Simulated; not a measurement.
# C4Zr4, r2SCAN: a self-consistent calculation at fixed positions

Program: an electronic-structure code (development build), plane waves with its own PAW datasets. The cell is disordered. It was generated, and needn't be a real material.

## Input

Lengths are in Å, energies in eV and positions fractional. Keys for the starting density, mixing and convergence are left out.

```yaml
crystal:
  lattice:
    - [4.32926, 0.031289, 0.010606]
    - [0.435386, 5.390268, -0.439162]
    - [-0.921961, -0.176774, 5.177282]
  atoms:
    - { symbol: C, position: [0.738445, 0.054422, 0.723755] }
    - { symbol: C, position: [0.801646, 0.715219, 0.006605] }
    - { symbol: C, position: [0.047708, 0.835315, 0.823106] }
    - { symbol: C, position: [0.454698, 0.664441, 0.7738] }
    - { symbol: Zr, position: [0.039592, 0.401244, 0.743175] }
    - { symbol: Zr, position: [0.561571, 0.567144, 0.321619] }
    - { symbol: Zr, position: [0.04223, 0.932268, 0.398977] }
    - { symbol: Zr, position: [0.45476, 0.065844, 0.063002] }
kpoints:
  mp_grid: { grid: [4, 4, 4], shift: [0.0, 0.5, 0.5] }
magnetization:
  spin_polarized: false
scf:
  occupations: { method: fermi_dirac }
  lower_state_search: "off"
hamiltonian:
  pseudopotentials: { kind: paw }
  xc: r2scan
basis:
  ecutwfc: 500
```

## Result

- Free energy: -17779.1494 eV per cell, -2222.3937 eV per atom (its zero depends on the PAW datasets)
- Energy extrapolated to zero smearing: -17779.0643 eV per cell
- Valence electrons: 64
- k-points at the start of the run: 32
- Spin: not polarised

Electrons near each atom are the smooth valence density's integral over a sphere (radii in Å: C 1.06, Zr 1.40). The spheres may overlap, only waves up to 11 Å⁻¹ are summed, and the values aren't ionic charges.

| Atom | Electrons |
|---|---|
| C 1 | 3.61 |
| C 2 | 3.85 |
| C 3 | 3.81 |
| C 4 | 3.61 |
| Zr 5 | 10.21 |
| Zr 6 | 10.13 |
| Zr 7 | 10.29 |
| Zr 8 | 10.34 |

Long-wave Fourier components of the smooth valence density, as its integral over the cell times exp(-iG·r), in electrons:

| h k l | d, Å | Re | Im |
|---|---|---|---|
| 0 1 0 | 5.370 | 3.37 | 6.43 |
| 0 0 1 | 5.149 | 1.41 | 1.34 |
| 1 0 0 | 4.255 | 1.08 | 0.91 |
| 0 1 -1 | 3.948 | -0.95 | 2.06 |
| 1 0 -1 | 3.580 | -8.85 | -10.6 |
| 0 1 1 | 3.521 | 7.21 | -5.74 |
| 1 1 0 | 3.449 | 0.16 | -2.61 |
| 1 -1 0 | 3.231 | 4.41 | -2.02 |
| 1 1 -1 | 3.185 | -10.8 | 9.15 |
| 1 0 1 | 3.044 | -5.45 | 9.19 |
| 1 -1 -1 | 2.808 | 2.32 | 6.53 |
| 0 2 0 | 2.685 | 9.83 | -1.03 |
| 1 -1 1 | 2.671 | -15.6 | -11.4 |
| 1 1 1 | 2.626 | -13.6 | -3.29 |

This state isn't known to be the ground state.
